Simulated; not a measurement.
# Si4Ag4Gd2, PBE +U: a self-consistent calculation at fixed positions

Program: an electronic-structure code (development build), plane waves with its own PAW datasets. The cell matches entry 1509806 of the Crystallography Open Database, at 0.968 times its volume per atom.

## Input

Lengths are in Å, energies in eV and positions fractional. Keys for the starting density, mixing and convergence are left out.

```yaml
crystal:
  lattice:
    - [0.0, 0.0, 10.59353093]
    - [-4.10624212, 4.10624212, 0.0]
    - [2.05312106, 2.05312106, -5.29676546]
  atoms:
    - { symbol: Si, position: [0.375, 0.0, 0.0], spin: 0.0 }
    - { symbol: Si, position: [0.875, 0.5, 0.0], spin: 0.0 }
    - { symbol: Si, position: [0.125, 0.5, 0.0], spin: 0.0 }
    - { symbol: Si, position: [0.625, 0.0, 0.0], spin: 0.0 }
    - { symbol: Ag, position: [0.0, 0.75, 0.5], spin: 0.0 }
    - { symbol: Ag, position: [0.5, 0.25, 0.5], spin: 0.0 }
    - { symbol: Ag, position: [0.0, 0.25, 0.5], spin: 0.0 }
    - { symbol: Ag, position: [0.5, 0.75, 0.5], spin: 0.0 }
    - { symbol: Gd, position: [0.0, 0.0, 0.0], spin: 7.0 }
    - { symbol: Gd, position: [0.5, 0.5, 0.0], spin: 7.0 }
kpoints:
  mp_grid: { grid: [4, 3, 6], shift: [0.5, 0.5, 0.0] }
magnetization:
  spin_polarized: true
scf:
  occupations: { method: fermi_dirac }
hamiltonian:
  pseudopotentials: { kind: paw }
  xc: pbe
  hubbard:
    projectors: all-electron-ortho-atomic
    sites: [{ species: Gd, l: f, u_eff: 2.98 }]
basis:
  ecutwfc: 420
```

## Result

- Free energy: -51572.3434 eV per cell, -5157.2343 eV per atom (its zero depends on the PAW datasets)
- Energy extrapolated to zero smearing: -51572.3033 eV per cell
- Valence electrons: 128
- k-points at the start of the run: 24
- Spin: collinear
- Total spin moment of the cell: about 14.2 μB

Electrons near each atom are the smooth valence density's integral over a sphere (radii in Å: Si 1.40, Ag 1.40, Gd 1.40). The spheres may overlap, only waves up to 11 Å⁻¹ are summed, and the values aren't ionic charges. The spin moments are the program's own, from other spheres that don't overlap.

| Atom | Electrons | Spin moment, μB |
|---|---|---|
| Si 1 | 3.61 | -0.03 |
| Si 2 | 3.61 | -0.03 |
| Si 3 | 3.61 | -0.03 |
| Si 4 | 3.61 | -0.03 |
| Ag 5 | 18.49 | -0.01 |
| Ag 6 | 18.49 | -0.01 |
| Ag 7 | 18.49 | -0.01 |
| Ag 8 | 18.49 | -0.01 |
| Gd 9 | 15.66 | 7.09 |
| Gd 10 | 15.66 | 7.09 |

Long-wave Fourier components of the smooth valence density, as its integral over the cell times exp(-iG·r), in electrons:

| h k l | d, Å | Re | Im |
|---|---|---|---|
| 2 0 -1 | 5.297 | -36.5 | 0.00 |
| 1 1 0 | 3.829 | 19.6 | 0.00 |
| 1 -1 -1 | 3.829 | 19.6 | 0.00 |
| 1 1 -1 | 3.829 | 19.6 | 0.00 |
| 1 -1 0 | 3.829 | 19.6 | 0.00 |
| 0 0 1 | 2.904 | -25.4 | 0.00 |
| 0 2 0 | 2.904 | -25.3 | 0.00 |
| 3 -1 -2 | 2.677 | 20.7 | 0.00 |
| 3 1 -2 | 2.677 | 20.7 | 0.00 |
| 3 1 -1 | 2.677 | 20.7 | 0.00 |
| 3 -1 -1 | 2.677 | 20.7 | 0.00 |
| 4 0 -2 | 2.648 | 61.0 | 0.00 |
| 2 0 0 | 2.546 | 61.5 | 0.00 |
| 2 0 -2 | 2.546 | 61.5 | 0.00 |

This state isn't known to be the ground state.
